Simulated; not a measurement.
# CoHgNa2Se3P, BLYP: a self-consistent calculation at fixed positions

Program: an electronic-structure code (development build), plane waves with its own PAW datasets. The cell is a crystal's, with a point defect. It was generated, and needn't be a real material.

## Input

Lengths are in Å, energies in eV and positions fractional. Keys for the starting density, mixing and convergence are left out.

```yaml
crystal:
  lattice:
    - [-3.662325, 3.657489, 3.157941]
    - [3.65597, -3.658679, 3.151944]
    - [3.662204, 3.658558, -3.159323]
  atoms:
    - { symbol: Co, position: [0.508957, 0.496562, 0.022697] }
    - { symbol: Hg, position: [0.949287, 0.923236, 0.923397] }
    - { symbol: Na, position: [0.513187, 0.023505, 0.529027] }
    - { symbol: Na, position: [0.933463, 0.46503, 0.423698] }
    - { symbol: Se, position: [0.573496, 0.581618, 0.678652] }
    - { symbol: Se, position: [0.506736, 0.152572, 0.118083] }
    - { symbol: P, position: [0.985045, 0.963666, 0.341557] }
    - { symbol: Se, position: [0.105613, 0.415161, 0.015023] }
kpoints:
  mp_grid: { grid: [4, 4, 4], shift: [0.5, 0.0, 0.5] }
magnetization:
  spin_polarized: false
scf:
  occupations: { method: fermi_dirac }
  lower_state_search: "off"
hamiltonian:
  pseudopotentials: { kind: paw }
  xc: blyp
basis:
  ecutwfc: 420
```

## Result

- Free energy: -39150.0234 eV per cell, -4893.7529 eV per atom (its zero depends on the PAW datasets)
- Energy extrapolated to zero smearing: -39149.9331 eV per cell
- Valence electrons: 108
- k-points at the start of the run: 32
- Spin: not polarised

Electrons near each atom are the smooth valence density's integral over a sphere (radii in Å: Co 1.39, Hg 1.40, Na 1.40, Se 1.40, P 1.39). The spheres may overlap, only waves up to 11 Å⁻¹ are summed, and the values aren't ionic charges.

| Atom | Electrons |
|---|---|
| Co 1 | 16.71 |
| Hg 2 | 19.40 |
| Na 3 | 8.28 |
| Na 4 | 8.63 |
| Se 5 | 16.04 |
| Se 6 | 15.16 |
| P 7 | 4.31 |
| Se 8 | 15.12 |

Long-wave Fourier components of the smooth valence density, as its integral over the cell times exp(-iG·r), in electrons:

| h k l | d, Å | Re | Im |
|---|---|---|---|
| 1 -1 0 | 5.174 | 20.0 | -3.84 |
| 0 0 1 | 5.174 | 31.2 | 2.10 |
| 1 0 -1 | 4.784 | 10.8 | -7.78 |
| 0 1 -1 | 4.779 | 12.3 | -5.42 |
| 1 0 0 | 4.777 | -11.7 | 8.31 |
| 0 1 0 | 4.774 | -12.8 | -6.20 |
| 1 -1 -1 | 3.659 | 28.6 | -18.2 |
| 1 -1 1 | 3.658 | 16.6 | 23.6 |
| 1 1 -1 | 3.155 | 3.68 | 9.13 |
| 1 0 -2 | 2.907 | 6.76 | -42.8 |
| 2 -1 -1 | 2.907 | 7.96 | 25.3 |
| 0 1 -2 | 2.906 | 3.22 | -17.4 |
| 2 -1 0 | 2.905 | 2.70 | 22.3 |
| 1 -2 1 | 2.904 | 1.13 | -28.3 |

This state isn't known to be the ground state.
